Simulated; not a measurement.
# S8Tl6Ta2, r2SCAN: a self-consistent calculation at fixed positions

Program: an electronic-structure code (development build), plane waves with its own PAW datasets. The cell is a slab in vacuum. It was generated, and needn't be a real material.

## Input

Lengths are in Å, energies in eV and positions fractional. Keys for the starting density, mixing and convergence are left out.

```yaml
crystal:
  lattice:
    - [6.77783, 0.0, 0.0]
    - [2.389329, 6.173246, 0.0]
    - [0.0, 0.0, 26.50491894]
  atoms:
    - { symbol: S, position: [0.821203, 0.534282, 0.45706235] }
    - { symbol: S, position: [0.323163, 0.031209, 0.66391801] }
    - { symbol: S, position: [0.271792, 0.746244, 0.38528572] }
    - { symbol: S, position: [0.793523, 0.208346, 0.59550981] }
    - { symbol: S, position: [0.458642, 0.217626, 0.45735622] }
    - { symbol: S, position: [0.976257, 0.681888, 0.67328751] }
    - { symbol: S, position: [0.768162, 0.23285, 0.32310259] }
    - { symbol: S, position: [0.277466, 0.729021, 0.53981069] }
    - { symbol: Tl, position: [0.687934, 0.816557, 0.34814487] }
    - { symbol: Tl, position: [0.216624, 0.301416, 0.56413539] }
    - { symbol: Tl, position: [0.157636, 0.312642, 0.35603897] }
    - { symbol: Tl, position: [0.728697, 0.769751, 0.56454695] }
    - { symbol: Tl, position: [0.937324, 0.045223, 0.45123973] }
    - { symbol: Tl, position: [0.495473, 0.531352, 0.67689741] }
    - { symbol: Ta, position: [0.445376, 0.560161, 0.4580624] }
    - { symbol: Ta, position: [0.986424, 0.999584, 0.67034278] }
kpoints:
  mp_grid: { grid: [3, 3, 1], shift: [0.0, 0.5, 0.0] }
magnetization:
  spin_polarized: false
scf:
  occupations: { method: fermi_dirac }
hamiltonian:
  pseudopotentials: { kind: paw }
  xc: r2scan
basis:
  ecutwfc: 500
efield:
  axis: 3
  dipole_correction: true
  amplitude: 0.062
```

## Result

- Free energy: -95892.4997 eV per cell, -5993.2812 eV per atom (its zero depends on the PAW datasets)
- Energy extrapolated to zero smearing: -95892.3501 eV per cell
- Valence electrons: 152
- k-points at the start of the run: 5
- Spin: not polarised

Electrons near each atom are the smooth valence density's integral over a sphere (radii in Å: S 1.32, Tl 1.40, Ta 1.40). The spheres may overlap, only waves up to 11 Å⁻¹ are summed, and the values aren't ionic charges.

| Atom | Electrons |
|---|---|
| S 1 | 5.22 |
| S 2 | 5.26 |
| S 3 | 5.30 |
| S 4 | 5.20 |
| S 5 | 5.39 |
| S 6 | 5.48 |
| S 7 | 5.00 |
| S 8 | 5.21 |
| Tl 9 | 11.11 |
| Tl 10 | 11.14 |
| Tl 11 | 11.12 |
| Tl 12 | 11.14 |
| Tl 13 | 11.17 |
| Tl 14 | 11.12 |
| Ta 15 | 11.12 |
| Ta 16 | 11.20 |

Long-wave Fourier components of the smooth valence density, as its integral over the cell times exp(-iG·r), in electrons:

| h k l | d, Å | Re | Im |
|---|---|---|---|
| 0 0 1 | 26.505 | -111 | 7.80 |
| 0 0 2 | 13.252 | 25.2 | -2.88 |
| 0 0 3 | 8.835 | 30.8 | -9.46 |
| 0 0 4 | 6.626 | -25.1 | 12.9 |
| 1 0 0 | 6.321 | 2.89 | 1.75 |
| 0 1 0 | 6.173 | -1.28 | 3.16 |
| 1 0 1 | 6.149 | 3.89 | 1.86 |
| 1 0 -1 | 6.149 | -5.57 | -1.80 |
| 0 1 1 | 6.012 | -3.11 | -0.32 |
| 0 1 -1 | 6.012 | 8.58 | -3.75 |
| 1 0 2 | 5.705 | -6.20 | -5.54 |
| 1 0 -2 | 5.705 | -1.01 | -0.14 |
| 0 1 2 | 5.596 | -1.94 | -3.11 |
| 0 1 -2 | 5.596 | -9.82 | 2.91 |

This state isn't known to be the ground state.
